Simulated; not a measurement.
# Sc4As3, r2SCAN: a self-consistent calculation at fixed positions

Program: an electronic-structure code (development build), plane waves with its own PAW datasets. The cell is a crystal's, with a point defect. It was generated, and needn't be a real material.

## Input

Lengths are in Å, energies in eV and positions fractional. Keys for the starting density, mixing and convergence are left out.

```yaml
crystal:
  lattice:
    - [-5.513557, 0.000191, -0.000404]
    - [0.000404, 0.000474, 5.513195]
    - [-2.756768, 5.514368, 2.756869]
  atoms:
    - { symbol: Sc, position: [0.995799, 0.993461, 0.995968] }
    - { symbol: Sc, position: [0.503521, 0.508772, 0.998107] }
    - { symbol: Sc, position: [0.243522, 0.733836, 0.495487] }
    - { symbol: Sc, position: [0.747265, 0.252548, 0.499602] }
    - { symbol: As, position: [0.257146, 0.258181, 0.507043] }
    - { symbol: As, position: [0.002317, 0.513505, 0.990131] }
    - { symbol: As, position: [0.510106, 0.993125, 0.990312] }
kpoints:
  mp_grid: { grid: [4, 4, 3], shift: [0.5, 0.5, 0.0] }
magnetization:
  spin_polarized: false
scf:
  occupations: { method: fermi_dirac, width: 0.0227 }
  lower_state_search: "off"
hamiltonian:
  pseudopotentials: { kind: paw }
  xc: r2scan
basis:
  ecutwfc: 500
```

## Result

- Free energy: -23164.7596 eV per cell, -3309.2514 eV per atom (its zero depends on the PAW datasets)
- Energy extrapolated to zero smearing: -23164.7574 eV per cell
- Valence electrons: 89
- k-points at the start of the run: 24
- Spin: not polarised

Electrons near each atom are the smooth valence density's integral over a sphere (radii in Å: Sc 1.40, As 1.40). The spheres may overlap, only waves up to 11 Å⁻¹ are summed, and the values aren't ionic charges.

| Atom | Electrons |
|---|---|
| Sc 1 | 9.44 |
| Sc 2 | 9.41 |
| Sc 3 | 9.37 |
| Sc 4 | 9.35 |
| As 5 | 14.33 |
| As 6 | 14.32 |
| As 7 | 14.33 |

Long-wave Fourier components of the smooth valence density, as its integral over the cell times exp(-iG·r), in electrons:

| h k l | d, Å | Re | Im |
|---|---|---|---|
| 0 0 1 | 5.514 | 13.2 | 2.27 |
| 1 0 1 | 4.932 | 0.70 | 13.9 |
| 0 1 1 | 4.932 | 2.40 | 15.4 |
| 1 0 0 | 4.931 | -0.35 | -11.7 |
| 0 1 0 | 4.931 | -1.64 | -10.3 |
| 1 -1 0 | 3.899 | -11.6 | 0.86 |
| 1 1 1 | 3.898 | -11.7 | -2.81 |
| 1 -1 -1 | 3.183 | -5.36 | 0.63 |
| 1 1 2 | 3.183 | -5.44 | 2.39 |
| 1 -1 1 | 3.183 | -5.39 | -0.13 |
| 1 1 0 | 3.183 | -5.48 | 3.18 |
| 0 1 2 | 3.059 | -2.70 | -8.03 |
| 1 0 2 | 3.059 | -0.97 | -9.01 |
| 1 0 -1 | 3.058 | 0.09 | 10.9 |

This state isn't known to be the ground state.
